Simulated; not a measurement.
# Mn2Li4O6, r2SCAN: a self-consistent calculation at fixed positions

Program: an electronic-structure code (development build), plane waves with its own PAW datasets. The cell matches entry 1514066 of the Crystallography Open Database, at 0.990 times its volume per atom.

## Input

Lengths are in Å, energies in eV and positions fractional. Keys for the starting density, mixing and convergence are left out.

```yaml
crystal:
  lattice:
    - [2.449726, 4.238415, 0.0]
    - [2.449726, -4.238415, 0.0]
    - [1.656911, 0.0, -4.711359]
  atoms:
    - { symbol: Mn, position: [0.1661, 0.8339, 0.0] }
    - { symbol: Mn, position: [0.8339, 0.1661, 0.0] }
    - { symbol: Li, position: [0.5, 0.5, 0.0] }
    - { symbol: Li, position: [0.0, 0.0, 0.5] }
    - { symbol: Li, position: [0.6617, 0.3383, 0.5] }
    - { symbol: Li, position: [0.3383, 0.6617, 0.5] }
    - { symbol: O, position: [0.219, 0.219, 0.774] }
    - { symbol: O, position: [0.781, 0.781, 0.226] }
    - { symbol: O, position: [0.5771, 0.9295, 0.7769] }
    - { symbol: O, position: [0.0705, 0.4229, 0.2231] }
    - { symbol: O, position: [0.4229, 0.0705, 0.2231] }
    - { symbol: O, position: [0.9295, 0.5771, 0.7769] }
kpoints:
  mp_grid: { grid: [5, 5, 4], shift: [0.0, 0.0, 0.5] }
magnetization:
  spin_polarized: false
scf:
  occupations: { method: fermi_dirac }
  lower_state_search: "off"
hamiltonian:
  pseudopotentials: { kind: paw }
  xc: r2scan
basis:
  ecutwfc: 500
```

## Result

- Free energy: -12047.0761 eV per cell, -1003.9230 eV per atom (its zero depends on the PAW datasets)
- Energy extrapolated to zero smearing: -12046.8955 eV per cell
- Valence electrons: 78
- k-points at the start of the run: 30
- Spin: not polarised

Electrons near each atom are the smooth valence density's integral over a sphere (radii in Å: Mn 1.40, Li 1.40, O 0.95). The spheres may overlap, only waves up to 11 Å⁻¹ are summed, and the values aren't ionic charges.

| Atom | Electrons |
|---|---|
| Mn 1 | 16.00 |
| Mn 2 | 16.00 |
| Li 3 | 3.85 |
| Li 4 | 3.55 |
| Li 5 | 3.46 |
| Li 6 | 3.46 |
| O 7 | 5.77 |
| O 8 | 5.77 |
| O 9 | 5.75 |
| O 10 | 5.75 |
| O 11 | 5.75 |
| O 12 | 5.75 |

Long-wave Fourier components of the smooth valence density, as its integral over the cell times exp(-iG·r), in electrons:

| h k l | d, Å | Re | Im |
|---|---|---|---|
| 0 0 1 | 4.711 | 25.6 | 0.00 |
| 1 -1 0 | 4.238 | -11.5 | 0.00 |
| 0 1 0 | 4.058 | 11.8 | 0.00 |
| 1 0 0 | 4.058 | 11.8 | 0.00 |
| 0 1 1 | 3.644 | 10.6 | 0.00 |
| 1 0 1 | 3.644 | 10.6 | 0.00 |
| 1 -1 1 | 3.151 | -9.11 | 0.00 |
| 1 -1 -1 | 3.151 | -9.11 | 0.00 |
| 0 1 -1 | 2.709 | 7.44 | 0.00 |
| 1 0 -1 | 2.709 | 7.44 | 0.00 |
| 1 1 1 | 2.416 | 12.9 | 0.00 |
| 1 -2 0 | 2.411 | -13.2 | 0.00 |
| 2 -1 0 | 2.411 | -13.2 | 0.00 |
| 0 1 2 | 2.357 | 5.40 | 0.00 |

This state isn't known to be the ground state.
